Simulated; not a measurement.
# Cl8PdGa2, PBE: a self-consistent calculation at fixed positions

Program: an electronic-structure code (development build), plane waves with its own PAW datasets. The cell is a known structure type with other elements put in, then strained and with its atoms displaced. It was generated, and needn't be a real material.

## Input

Lengths are in Å, energies in eV and positions fractional. Keys for the starting density, mixing and convergence are left out.

```yaml
crystal:
  lattice:
    - [5.824624, 3.821308, -0.04229]
    - [5.845109, -3.853445, -0.019478]
    - [0.552993, 0.018892, -6.906636]
  atoms:
    - { symbol: Cl, position: [0.341253, 0.889366, 0.868036] }
    - { symbol: Cl, position: [0.095186, 0.673175, 0.141135] }
    - { symbol: Cl, position: [0.674229, 0.08056, 0.164567] }
    - { symbol: Cl, position: [0.905473, 0.306891, 0.860302] }
    - { symbol: Cl, position: [0.390354, 0.388962, 0.691137] }
    - { symbol: Cl, position: [0.606427, 0.614822, 0.298798] }
    - { symbol: Pd, position: [0.023367, 0.995149, 0.989877] }
    - { symbol: Cl, position: [0.173715, 0.160874, 0.35046] }
    - { symbol: Cl, position: [0.854807, 0.803771, 0.635602] }
    - { symbol: Ga, position: [0.20253, 0.22545, 0.668348] }
    - { symbol: Ga, position: [0.797217, 0.764668, 0.339457] }
kpoints:
  mp_grid: { grid: [3, 3, 3], shift: [0.5, 0.0, 0.0] }
magnetization:
  spin_polarized: false
scf:
  occupations: { method: fermi_dirac }
  lower_state_search: "off"
hamiltonian:
  pseudopotentials: { kind: paw }
  xc: pbe
basis:
  ecutwfc: 420
```

## Result

- Free energy: -23184.2453 eV per cell, -2107.6587 eV per atom (its zero depends on the PAW datasets)
- Energy extrapolated to zero smearing: -23184.2451 eV per cell
- Valence electrons: 100
- k-points at the start of the run: 14
- Spin: not polarised

Electrons near each atom are the smooth valence density's integral over a sphere (radii in Å: Cl 1.28, Pd 1.40, Ga 1.40). The spheres may overlap, only waves up to 11 Å⁻¹ are summed, and the values aren't ionic charges.

| Atom | Electrons |
|---|---|
| Cl 1 | 6.29 |
| Cl 2 | 6.26 |
| Cl 3 | 6.19 |
| Cl 4 | 6.34 |
| Cl 5 | 6.26 |
| Cl 6 | 6.31 |
| Pd 7 | 17.59 |
| Cl 8 | 6.15 |
| Cl 9 | 6.22 |
| Ga 10 | 12.21 |
| Ga 11 | 12.49 |

Long-wave Fourier components of the smooth valence density, as its integral over the cell times exp(-iG·r), in electrons:

| h k l | d, Å | Re | Im |
|---|---|---|---|
| 0 0 1 | 6.904 | 7.44 | 0.00 |
| 0 1 0 | 6.423 | 20.0 | 1.92 |
| 1 0 0 | 6.388 | 23.7 | -2.76 |
| 1 1 0 | 5.814 | -6.18 | -2.40 |
| 1 0 1 | 4.814 | 32.9 | -1.36 |
| 0 1 1 | 4.804 | 35.9 | 0.36 |
| 1 1 1 | 4.646 | 35.8 | -1.14 |
| 0 1 -1 | 4.607 | -4.45 | 0.14 |
| 1 0 -1 | 4.572 | -6.95 | -4.50 |
| 1 1 -1 | 4.271 | 21.1 | -4.43 |
| 1 -1 0 | 3.837 | 35.3 | -2.93 |
| 1 2 0 | 3.468 | -3.85 | -3.17 |
| 0 0 2 | 3.452 | -8.62 | 2.01 |
| 2 1 0 | 3.451 | -6.12 | -2.84 |

This state isn't known to be the ground state.
